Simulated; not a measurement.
# RhHf, a composed functional: a self-consistent calculation at fixed positions

Program: an electronic-structure code (development build), plane waves with its own PAW datasets. The cell is a known structure type with other elements put in, at an estimated volume. It was generated, and needn't be a real material.

## Input

Lengths are in Å, energies in eV and positions fractional. Keys for the starting density, mixing and convergence are left out.

```yaml
crystal:
  lattice:
    - [3.223572, 0.0, 0.0]
    - [0.0, 3.223572, 0.0]
    - [0.0, 0.0, 3.223572]
  atoms:
    - { symbol: Rh, position: [0.5, 0.5, 0.5] }
    - { symbol: Hf, position: [0.0, 0.0, 0.0] }
kpoints:
  mp_grid: { grid: [4, 4, 4], shift: [0, 0, 0] }
magnetization:
  spin_polarized: false
scf:
  occupations: { method: gaussian, width: 0.0588 }
hamiltonian:
  pseudopotentials: { kind: paw }
  xc:
    exchange: pbe
    correlation: pbe
    exx: { coeff: 0.319, omega: 0.143 }
basis:
  ecutwfc: 420
```

## Result

The hybrid ran on the mesh above. Its free energy and density were then corrected to a 6×6×6 mesh, by adding the change that a PBE run showed between the two meshes.

- Free energy: -22128.8919 eV per cell, -11064.4459 eV per atom (its zero depends on the PAW datasets)
- Valence electrons: 43
- k-points at the start of the run: 10
- Spin: not polarised

Electrons near each atom are the smooth valence density's integral over a sphere (radii in Å: Rh 1.40, Hf 1.40). The spheres may overlap, only waves up to 11 Å⁻¹ are summed, and the values aren't ionic charges.

| Atom | Electrons |
|---|---|
| Rh 1 | 16.55 |
| Hf 2 | 24.03 |

Long-wave Fourier components of the smooth valence density, as its integral over the cell times exp(-iG·r), in electrons:

| h k l | d, Å | Re | Im |
|---|---|---|---|
| 0 0 1 | 3.224 | 6.73 | 0.00 |
| 0 1 0 | 3.224 | 6.73 | 0.00 |
| 1 0 0 | 3.224 | 6.73 | 0.00 |
| 0 1 1 | 2.279 | 21.9 | 0.00 |
| 0 1 -1 | 2.279 | 21.9 | 0.00 |
| 1 0 1 | 2.279 | 21.9 | 0.00 |
| 1 0 -1 | 2.279 | 21.9 | 0.00 |
| 1 1 0 | 2.279 | 21.9 | 0.00 |
| 1 -1 0 | 2.279 | 21.9 | 0.00 |
| 1 1 1 | 1.861 | 5.29 | 0.00 |
| 1 1 -1 | 1.861 | 5.29 | 0.00 |
| 1 -1 1 | 1.861 | 5.29 | 0.00 |
| 1 -1 -1 | 1.861 | 5.29 | 0.00 |
| 0 0 2 | 1.612 | 13.4 | 0.00 |

This state isn't known to be the ground state.
